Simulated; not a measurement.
# Ge2Co2Ti2, r2SCAN: a self-consistent calculation at fixed positions

Program: an electronic-structure code (development build), plane waves with its own PAW datasets. The cell is a known structure type with other elements put in, then strained and with its atoms displaced. It was generated, and needn't be a real material.

## Input

Lengths are in Å, energies in eV and positions fractional. Keys for the starting density, mixing and convergence are left out.

```yaml
crystal:
  lattice:
    - [4.244418, -0.018851, 0.046565]
    - [-2.138534, 3.633624, -0.021648]
    - [0.058548, 0.002373, 5.163602]
  atoms:
    - { symbol: Ge, position: [0.310436, 0.611835, 0.746726] }
    - { symbol: Ge, position: [0.639857, 0.293994, 0.273391] }
    - { symbol: Co, position: [0.33887, 0.680766, 0.234501] }
    - { symbol: Co, position: [0.615013, 0.306428, 0.756088] }
    - { symbol: Ti, position: [0.021465, 0.023726, 0.009969] }
    - { symbol: Ti, position: [0.996993, 0.983632, 0.490939] }
kpoints:
  mp_grid: { grid: [5, 5, 4], shift: [0.5, 0.5, 0.5] }
magnetization:
  spin_polarized: false
scf:
  occupations: { method: fermi_dirac }
  lower_state_search: "off"
hamiltonian:
  pseudopotentials: { kind: paw }
  xc: r2scan
basis:
  ecutwfc: 500
```

## Result

- Free energy: -23879.6755 eV per cell, -3979.9459 eV per atom (its zero depends on the PAW datasets)
- Energy extrapolated to zero smearing: -23879.5858 eV per cell
- Valence electrons: 86
- k-points at the start of the run: 50
- Spin: not polarised

Electrons near each atom are the smooth valence density's integral over a sphere (radii in Å: Ge 1.40, Co 1.39, Ti 1.40). The spheres may overlap, only waves up to 11 Å⁻¹ are summed, and the values aren't ionic charges.

| Atom | Electrons |
|---|---|
| Ge 1 | 13.47 |
| Ge 2 | 13.52 |
| Co 3 | 17.12 |
| Co 4 | 17.11 |
| Ti 5 | 11.18 |
| Ti 6 | 11.16 |

Long-wave Fourier components of the smooth valence density, as the integral over the cell of the density times exp(-iG·r), in electrons:

| h k l | d, Å | Re | Im |
|---|---|---|---|
| 0 0 1 | 5.163 | 0.04 | -0.99 |
| 1 -1 0 | 3.676 | -5.15 | -0.59 |
| 1 0 0 | 3.648 | -11.8 | -5.31 |
| 0 1 0 | 3.624 | -5.02 | -4.23 |
| 1 -1 1 | 3.022 | 5.31 | 6.18 |
| 1 0 1 | 3.007 | -2.81 | -3.95 |
| 1 -1 -1 | 2.969 | -5.19 | -1.54 |
| 0 1 1 | 2.968 | 7.58 | -4.68 |
| 0 1 -1 | 2.965 | -7.96 | 4.82 |
| 1 0 -1 | 2.952 | 2.60 | -1.59 |
| 0 0 2 | 2.581 | -27.8 | 0.76 |
| 1 -1 2 | 2.131 | 30.3 | -0.90 |
| 1 0 2 | 2.127 | 26.2 | 1.73 |
| 2 -1 0 | 2.122 | 44.5 | 4.14 |

This state isn't known to be the ground state. Spin polarisation was switched off, and a magnetic state may lie much lower.
